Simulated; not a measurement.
# Ti4C6, a composed functional +U: a self-consistent calculation at fixed positions

Program: an electronic-structure code (development build), plane waves with its own PAW datasets. The cell is a known structure type with other elements put in, at an estimated volume. It was generated, and needn't be a real material.

## Input

Lengths are in Å, energies in eV and positions fractional. Keys for the starting density, mixing and convergence are left out.

```yaml
crystal:
  lattice:
    - [5.13681516, 0.0, 0.0]
    - [-2.56840758, 4.44861781, 0.0]
    - [-2.56840758, 1.48287227, 4.53656909]
  atoms:
    - { symbol: Ti, position: [0.345, 0.655, 0.035] }
    - { symbol: Ti, position: [0.155, 0.845, 0.465] }
    - { symbol: Ti, position: [0.655, 0.345, 0.965] }
    - { symbol: Ti, position: [0.845, 0.155, 0.535] }
    - { symbol: C, position: [0.567, 0.75, 0.75] }
    - { symbol: C, position: [0.25, 0.067, 0.75] }
    - { symbol: C, position: [0.933, 0.433, 0.75] }
    - { symbol: C, position: [0.433, 0.25, 0.25] }
    - { symbol: C, position: [0.75, 0.933, 0.25] }
    - { symbol: C, position: [0.067, 0.567, 0.25] }
kpoints:
  mp_grid: { grid: [4, 4, 4], shift: [0.0, 0.0, 0.5] }
magnetization:
  spin_polarized: false
scf:
  occupations: { method: fermi_dirac }
  lower_state_search: "off"
hamiltonian:
  pseudopotentials: { kind: paw }
  xc: { exchange: rpbe, correlation: lda }
  hubbard:
    projectors: all-electron-ortho-atomic
    sites: [{ species: Ti, l: d, u: 6.88, j: 0.55 }]
basis:
  ecutwfc: 420
```

## Result

- Free energy: -11619.0489 eV per cell, -1161.9049 eV per atom (its zero depends on the PAW datasets)
- Energy extrapolated to zero smearing: -11618.9349 eV per cell
- Valence electrons: 72
- k-points at the start of the run: 10
- Spin: not polarised

Electrons near each atom are the smooth valence density's integral over a sphere (radii in Å: Ti 1.40, C 1.06). The spheres may overlap, only waves up to 11 Å⁻¹ are summed, and the values aren't ionic charges.

| Atom | Electrons |
|---|---|
| Ti 1 | 11.94 |
| Ti 2 | 11.94 |
| Ti 3 | 11.94 |
| Ti 4 | 11.94 |
| C 5 | 3.94 |
| C 6 | 3.94 |
| C 7 | 3.94 |
| C 8 | 3.94 |
| C 9 | 3.94 |
| C 10 | 3.94 |

Eigenvalues of the Hubbard occupation matrices (for one spin):

- Ti 1 3d: 0.11 0.11 0.16 0.45 0.45
- Ti 2 3d: 0.11 0.11 0.16 0.45 0.45
- Ti 3 3d: 0.11 0.11 0.16 0.45 0.45
- Ti 4 3d: 0.11 0.11 0.16 0.45 0.45

Long-wave Fourier components of the smooth valence density, as its integral over the cell times exp(-iG·r), in electrons:

| h k l | d, Å | Re | Im |
|---|---|---|---|
| 0 1 1 | 3.724 | -13.6 | 0.00 |
| 1 0 -1 | 3.724 | -13.6 | 0.00 |
| 1 -1 0 | 3.724 | -13.6 | 0.00 |
| 0 1 -1 | 2.703 | -18.6 | 0.00 |
| 1 0 1 | 2.703 | -18.6 | 0.00 |
| 1 -1 -2 | 2.703 | -18.6 | 0.00 |
| 1 1 0 | 2.568 | 19.4 | 0.00 |
| 1 -2 -1 | 2.568 | 19.4 | 0.00 |
| 2 -1 -1 | 2.568 | 19.4 | 0.00 |
| 0 0 2 | 2.268 | 10.3 | 0.00 |
| 1 1 1 | 2.235 | 8.41 | 0.00 |
| 1 1 -1 | 2.235 | -8.41 | 0.00 |
| 1 -2 0 | 2.235 | 8.41 | 0.00 |
| 1 -2 -2 | 2.235 | -8.41 | 0.00 |

This state isn't known to be the ground state.
